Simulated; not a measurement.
# K2YO6Re, a composed functional: a self-consistent calculation at fixed positions

Program: an electronic-structure code (development build), plane waves with its own PAW datasets. The cell is a known structure type with other elements put in, at an estimated volume. It was generated, and needn't be a real material.

## Input

Lengths are in Å, energies in eV and positions fractional. Keys for the starting density, mixing and convergence are left out.

```yaml
crystal:
  lattice:
    - [0.0, 4.16835717, 4.16835717]
    - [4.16835717, 0.0, 4.16835717]
    - [4.16835717, 4.16835717, 0.0]
  atoms:
    - { symbol: K, position: [0.25, 0.25, 0.25] }
    - { symbol: K, position: [0.75, 0.75, 0.75] }
    - { symbol: "Y", position: [0.5, 0.5, 0.5] }
    - { symbol: O, position: [0.75, 0.25, 0.25] }
    - { symbol: O, position: [0.25, 0.75, 0.25] }
    - { symbol: O, position: [0.25, 0.75, 0.75] }
    - { symbol: O, position: [0.75, 0.25, 0.75] }
    - { symbol: O, position: [0.25, 0.25, 0.75] }
    - { symbol: O, position: [0.75, 0.75, 0.25] }
    - { symbol: Re, position: [0.0, 0.0, 0.0] }
kpoints:
  mp_grid: { grid: [4, 4, 4], shift: [0.0, 0.0, 0.0] }
magnetization:
  spin_polarized: false
scf:
  occupations: { method: fermi_dirac }
  lower_state_search: "off"
hamiltonian:
  pseudopotentials: { kind: paw }
  xc: { exchange: { b88: 0.72, rpw86: 0.28 }, correlation: pbe }
basis:
  ecutwfc: 420
```

## Result

- Free energy: -21301.0657 eV per cell, -2130.1066 eV per atom (its zero depends on the PAW datasets)
- Energy extrapolated to zero smearing: -21301.0572 eV per cell
- Valence electrons: 80
- k-points at the start of the run: 8
- Spin: not polarised

Electrons near each atom are the smooth valence density's integral over a sphere (radii in Å: K 1.40, Y 1.40, O 0.95, Re 1.40). The spheres may overlap, only waves up to 11 Å⁻¹ are summed, and the values aren't ionic charges.

| Atom | Electrons |
|---|---|
| K 1 | 7.87 |
| K 2 | 7.87 |
| Y 3 | 9.67 |
| O 4 | 5.63 |
| O 5 | 5.63 |
| O 6 | 5.63 |
| O 7 | 5.63 |
| O 8 | 5.63 |
| O 9 | 5.63 |
| Re 10 | 13.37 |

Long-wave Fourier components of the smooth valence density, as its integral over the cell times exp(-iG·r), in electrons:

| h k l | d, Å | Re | Im |
|---|---|---|---|
| 0 0 1 | 4.813 | 3.36 | 0.00 |
| 0 1 0 | 4.813 | 3.36 | 0.00 |
| 1 0 0 | 4.813 | 3.36 | 0.00 |
| 1 1 1 | 4.813 | 3.36 | 0.00 |
| 0 1 1 | 4.168 | 15.1 | 0.00 |
| 1 0 1 | 4.168 | 15.1 | 0.00 |
| 1 1 0 | 4.168 | 15.1 | 0.00 |
| 0 1 -1 | 2.947 | 14.0 | 0.00 |
| 1 0 -1 | 2.947 | 14.0 | 0.00 |
| 1 1 2 | 2.947 | 14.0 | 0.00 |
| 1 -1 0 | 2.947 | 14.0 | 0.00 |
| 1 2 1 | 2.947 | 14.0 | 0.00 |
| 2 1 1 | 2.947 | 14.0 | 0.00 |
| 0 1 2 | 2.514 | 2.13 | 0.00 |

This state isn't known to be the ground state.
